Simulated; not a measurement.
# Tb2O4, PBE: a self-consistent calculation at fixed positions

Program: an electronic-structure code (development build), plane waves with its own PAW datasets. The cell is a known structure type with other elements put in, at an estimated volume. It was generated, and needn't be a real material.

## Input

Lengths are in Å, energies in eV and positions fractional. Keys for the starting density, mixing and convergence are left out.

```yaml
crystal:
  lattice:
    - [2.58770221, 2.58770221, 0.0]
    - [-2.58770221, 2.58770221, 0.0]
    - [0.0, 0.0, 5.17540442]
  atoms:
    - { symbol: Tb, position: [0.0, 0.0, 0.0], spin: 7.0 }
    - { symbol: Tb, position: [0.5, 0.5, 0.5], spin: -7.0 }
    - { symbol: O, position: [0.5, 0.0, 0.25] }
    - { symbol: O, position: [0.0, 0.5, 0.75] }
    - { symbol: O, position: [0.5, 0.0, 0.75] }
    - { symbol: O, position: [0.0, 0.5, 0.25] }
kpoints:
  mp_grid: { grid: [5, 5, 4], shift: [0.0, 0.0, 0.0] }
magnetization:
  spin_polarized: true
scf:
  occupations: { method: gaussian, width: 0.0621 }
hamiltonian:
  pseudopotentials: { kind: paw }
  xc: pbe
basis:
  ecutwfc: 420
```

## Result

- Free energy: -22165.2763 eV per cell, -3694.2127 eV per atom (its zero depends on the PAW datasets)
- Energy extrapolated to zero smearing: -22165.2763 eV per cell
- Valence electrons: 62
- k-points at the start of the run: 18
- Spin: collinear
- Total spin moment of the cell: about 0.0 μB

Electrons near each atom are the smooth valence density's integral over a sphere (radii in Å: Tb 1.40, O 0.95). The spheres may overlap, only waves up to 11 Å⁻¹ are summed, and the values aren't ionic charges. The spin moments are the program's own, from other spheres that don't overlap.

| Atom | Electrons | Spin moment, μB |
|---|---|---|
| Tb 1 | 17.03 | 6.24 |
| Tb 2 | 17.03 | -6.24 |
| O 3 | 5.74 | 0.00 |
| O 4 | 5.74 | 0.00 |
| O 5 | 5.74 | 0.00 |
| O 6 | 5.74 | 0.00 |

Long-wave Fourier components of the smooth valence density, as its integral over the cell times exp(-iG·r), in electrons:

| h k l | d, Å | Re | Im |
|---|---|---|---|
| 1 0 1 | 2.988 | 22.9 | 0.00 |
| 1 0 -1 | 2.988 | 22.9 | 0.00 |
| 0 1 1 | 2.988 | 22.9 | 0.00 |
| 0 1 -1 | 2.988 | 22.9 | 0.00 |
| 0 0 2 | 2.588 | 3.84 | 0.00 |
| 1 1 0 | 2.588 | 3.84 | 0.00 |
| 1 -1 0 | 2.588 | 3.84 | 0.00 |
| 2 0 0 | 1.830 | 23.7 | 0.00 |
| 0 2 0 | 1.830 | 23.7 | 0.00 |
| 1 1 2 | 1.830 | 23.8 | 0.00 |
| 1 1 -2 | 1.830 | 23.8 | 0.00 |
| 1 -1 2 | 1.830 | 23.8 | 0.00 |
| 1 -1 -2 | 1.830 | 23.8 | 0.00 |
| 0 1 3 | 1.560 | 9.78 | 0.00 |

This state isn't known to be the ground state. An open f shell has many self-consistent states, and a run often ends in a higher one.
